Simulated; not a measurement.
# Mg3Ce3Pt3, PBE: a self-consistent calculation at fixed positions

Program: an electronic-structure code (development build), plane waves with its own PAW datasets. The cell is a known structure type with other elements put in, then strained and with its atoms displaced. It was generated, and needn't be a real material.

## Input

Lengths are in Å, energies in eV and positions fractional. Keys for the starting density, mixing and convergence are left out.

```yaml
crystal:
  lattice:
    - [3.741409, 6.445194, 0.031]
    - [-3.971993, 6.578321, -0.041441]
    - [0.042471, -0.003534, 4.425989]
  atoms:
    - { symbol: Mg, position: [0.211899, 0.790589, 0.509486] }
    - { symbol: Mg, position: [0.767824, 0.978902, 0.563463] }
    - { symbol: Mg, position: [0.032555, 0.206608, 0.518211] }
    - { symbol: Ce, position: [0.563881, 0.424459, 0.997917] }
    - { symbol: Ce, position: [0.414477, 0.006454, 0.969296] }
    - { symbol: Ce, position: [0.989953, 0.585177, 0.010126] }
    - { symbol: Pt, position: [0.328113, 0.333029, 0.518166] }
    - { symbol: Pt, position: [0.646378, 0.691525, 0.499492] }
    - { symbol: Pt, position: [0.036251, 0.013485, 0.029963] }
kpoints:
  mp_grid: { grid: [3, 3, 4], shift: [0.0, 0.0, 0.5] }
magnetization:
  spin_polarized: false
scf:
  occupations: { method: fermi_dirac }
  lower_state_search: "off"
hamiltonian:
  pseudopotentials: { kind: paw }
  xc: pbe
basis:
  ecutwfc: 420
```

## Result

- Free energy: -63073.6839 eV per cell, -7008.1871 eV per atom (its zero depends on the PAW datasets)
- Energy extrapolated to zero smearing: -63073.2711 eV per cell
- Valence electrons: 120
- k-points at the start of the run: 18
- Spin: not polarised

Electrons near each atom are the smooth valence density's integral over a sphere (radii in Å: Mg 1.40, Ce 1.40, Pt 1.40). The spheres may overlap, only waves up to 11 Å⁻¹ are summed, and the values aren't ionic charges.

| Atom | Electrons |
|---|---|
| Mg 1 | 9.06 |
| Mg 2 | 8.97 |
| Mg 3 | 9.11 |
| Ce 4 | 9.24 |
| Ce 5 | 9.36 |
| Ce 6 | 9.25 |
| Pt 7 | 16.91 |
| Pt 8 | 16.90 |
| Pt 9 | 17.01 |

Long-wave Fourier components of the smooth valence density, as its integral over the cell times exp(-iG·r), in electrons:

| h k l | d, Å | Re | Im |
|---|---|---|---|
| 0 1 0 | 6.737 | 8.86 | 1.08 |
| 1 0 0 | 6.534 | 2.94 | -7.28 |
| 1 1 0 | 6.509 | 0.47 | -4.67 |
| 0 0 1 | 4.425 | -16.4 | 4.63 |
| 1 -1 0 | 3.854 | 30.9 | 1.00 |
| 1 2 0 | 3.839 | 23.9 | -5.96 |
| 0 1 -1 | 3.728 | 6.45 | -4.63 |
| 2 1 0 | 3.726 | 21.3 | -9.35 |
| 1 0 1 | 3.691 | 10.2 | -3.35 |
| 0 1 1 | 3.670 | 9.17 | -1.29 |
| 1 1 -1 | 3.662 | 16.1 | 0.45 |
| 1 1 1 | 3.658 | 9.31 | -5.97 |
| 1 0 -1 | 3.638 | 12.1 | 3.00 |
| 0 2 0 | 3.369 | 2.37 | 1.23 |

This state isn't known to be the ground state.
